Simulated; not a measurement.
# Nd4Si4Ru4, PBE: a self-consistent calculation at fixed positions

Program: an electronic-structure code (development build), plane waves with its own PAW datasets. The cell matches entry 1536462 of the Crystallography Open Database, at 0.986 times its volume per atom.

## Input

Lengths are in Å, energies in eV and positions fractional. Keys for the starting density, mixing and convergence are left out.

```yaml
crystal:
  lattice:
    - [4.17785881, 0.0, 0.0]
    - [0.0, 8.35571762, 0.0]
    - [0.0, 0.0, 6.77595543]
  atoms:
    - { symbol: Nd, position: [0.25, 0.125, 0.679], spin: 3.0 }
    - { symbol: Nd, position: [0.25, 0.625, 0.679], spin: 3.0 }
    - { symbol: Nd, position: [0.75, 0.375, 0.321], spin: 3.0 }
    - { symbol: Nd, position: [0.75, 0.875, 0.321], spin: 3.0 }
    - { symbol: Si, position: [0.25, 0.125, 0.175] }
    - { symbol: Si, position: [0.25, 0.625, 0.175] }
    - { symbol: Si, position: [0.75, 0.375, 0.825] }
    - { symbol: Si, position: [0.75, 0.875, 0.825] }
    - { symbol: Ru, position: [0.75, 0.125, 0.0], spin: 2.0 }
    - { symbol: Ru, position: [0.75, 0.625, 0.0], spin: 2.0 }
    - { symbol: Ru, position: [0.25, 0.375, 0.0], spin: 2.0 }
    - { symbol: Ru, position: [0.25, 0.875, 0.0], spin: 2.0 }
kpoints:
  mp_grid: { grid: [4, 2, 3], shift: [0.5, 0.5, 0.5] }
magnetization:
  spin_polarized: true
scf:
  occupations: { method: gaussian, width: 0.081 }
hamiltonian:
  pseudopotentials: { kind: paw }
  xc: pbe
basis:
  ecutwfc: 420
```

## Result

- Free energy: -55390.5034 eV per cell, -4615.8753 eV per atom (its zero depends on the PAW datasets)
- Energy extrapolated to zero smearing: -55390.4675 eV per cell
- Valence electrons: 136
- k-points at the start of the run: 12 (the crystal's symmetry wasn't imposed)
- Spin: collinear
- Total spin moment of the cell: about 14.8 μB

Electrons near each atom are the smooth valence density's integral over a sphere (radii in Å: Nd 1.40, Si 1.40, Ru 1.40). The spheres may overlap, only waves up to 11 Å⁻¹ are summed, and the values aren't ionic charges. The spin moments are the program's own, from other spheres that don't overlap.

| Atom | Electrons | Spin moment, μB |
|---|---|---|
| Nd 1 | 11.65 | 3.35 |
| Nd 2 | 11.65 | 3.35 |
| Nd 3 | 11.65 | 3.35 |
| Nd 4 | 11.65 | 3.35 |
| Si 5 | 3.88 | -0.01 |
| Si 6 | 3.88 | -0.01 |
| Si 7 | 3.88 | -0.01 |
| Si 8 | 3.88 | -0.01 |
| Ru 9 | 15.53 | -0.06 |
| Ru 10 | 15.53 | -0.06 |
| Ru 11 | 15.53 | -0.06 |
| Ru 12 | 15.53 | -0.06 |

Long-wave Fourier components of the smooth valence density, as its integral over the cell times exp(-iG·r), in electrons:

| h k l | d, Å | Re | Im |
|---|---|---|---|
| 0 0 1 | 6.776 | 43.2 | 0.00 |
| 0 2 1 | 3.556 | 22.9 | 0.00 |
| 0 2 -1 | 3.556 | -22.9 | 0.00 |
| 1 0 1 | 3.556 | 22.9 | 0.00 |
| 1 0 -1 | 3.556 | -22.9 | 0.00 |
| 0 0 2 | 3.388 | 19.9 | 0.00 |
| 1 2 0 | 2.954 | 8.05 | 0.00 |
| 1 -2 0 | 2.954 | -8.07 | 0.00 |
| 1 2 1 | 2.708 | 43.6 | 0.00 |
| 1 2 -1 | 2.708 | 43.6 | 0.00 |
| 1 -2 1 | 2.708 | -43.5 | 0.00 |
| 1 -2 -1 | 2.708 | -43.5 | 0.00 |
| 0 2 2 | 2.631 | -19.2 | 0.00 |
| 0 2 -2 | 2.631 | 19.2 | 0.00 |

This state isn't known to be the ground state. An open f shell has many self-consistent states, and a run often ends in a higher one.
